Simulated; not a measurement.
# K4P3Na2In2, PBE: a self-consistent calculation at fixed positions

Program: an electronic-structure code (development build), plane waves with its own PAW datasets. The cell is a crystal's, with a point defect. It was generated, and needn't be a real material.

## Input

Lengths are in Å, energies in eV and positions fractional. Keys for the starting density, mixing and convergence are left out.

```yaml
crystal:
  lattice:
    - [0.183165, 0.011942, 6.565214]
    - [6.308248, -0.215994, 0.183762]
    - [2.820586, 7.437524, -3.177305]
  atoms:
    - { symbol: K, position: [0.835197, 0.418961, 0.662436] }
    - { symbol: K, position: [0.185532, 0.584276, 0.364578] }
    - { symbol: K, position: [0.689767, 0.039215, 0.361265] }
    - { symbol: K, position: [0.320163, 0.929533, 0.649139] }
    - { symbol: P, position: [0.594537, 0.607616, 0.203663] }
    - { symbol: P, position: [0.908525, 0.814433, 0.805083] }
    - { symbol: P, position: [0.122862, 0.189788, 0.214089] }
    - { symbol: Na, position: [0.247092, 0.979571, 0.00183] }
    - { symbol: Na, position: [0.739894, 0.985055, 0.00388] }
    - { symbol: In, position: [0.743922, 0.487043, 0.999992] }
    - { symbol: In, position: [0.224293, 0.520552, 0.986986] }
kpoints:
  mp_grid: { grid: [3, 3, 3], shift: [0.0, 0.5, 0.5] }
magnetization:
  spin_polarized: false
scf:
  occupations: { method: fermi_dirac }
  lower_state_search: "off"
hamiltonian:
  pseudopotentials: { kind: paw }
  xc: pbe
basis:
  ecutwfc: 420
```

## Result

- Free energy: -22589.0387 eV per cell, -2053.5490 eV per atom (its zero depends on the PAW datasets)
- Energy extrapolated to zero smearing: -22588.9846 eV per cell
- Valence electrons: 95
- k-points at the start of the run: 14
- Spin: not polarised

Electrons near each atom are the smooth valence density's integral over a sphere (radii in Å: K 1.40, P 1.39, Na 1.40, In 1.40). The spheres may overlap, only waves up to 11 Å⁻¹ are summed, and the values aren't ionic charges.

| Atom | Electrons |
|---|---|
| K 1 | 7.88 |
| K 2 | 7.86 |
| K 3 | 7.85 |
| K 4 | 7.85 |
| P 5 | 4.43 |
| P 6 | 4.52 |
| P 7 | 4.36 |
| Na 8 | 8.42 |
| Na 9 | 8.36 |
| In 10 | 11.52 |
| In 11 | 11.59 |

Long-wave Fourier components of the smooth valence density, as its integral over the cell times exp(-iG·r), in electrons:

| h k l | d, Å | Re | Im |
|---|---|---|---|
| 0 0 1 | 7.539 | 24.9 | -2.63 |
| 1 0 0 | 6.027 | 4.72 | 1.59 |
| 1 0 -1 | 5.999 | 3.12 | -2.78 |
| 0 1 0 | 5.947 | -4.97 | 6.20 |
| 0 1 1 | 5.673 | -9.52 | 3.02 |
| 1 1 0 | 4.675 | -0.24 | -3.19 |
| 1 -1 -1 | 4.415 | -5.13 | 3.24 |
| 0 1 -1 | 4.060 | -2.82 | 1.41 |
| 1 1 -1 | 4.055 | -9.88 | -1.31 |
| 1 0 1 | 4.001 | 0.05 | 4.47 |
| 1 0 -2 | 3.976 | -1.63 | -3.56 |
| 1 -1 0 | 3.897 | -13.9 | 1.08 |
| 1 1 1 | 3.896 | 11.4 | -1.67 |
| 0 1 2 | 3.805 | -6.22 | 0.65 |

This state isn't known to be the ground state.
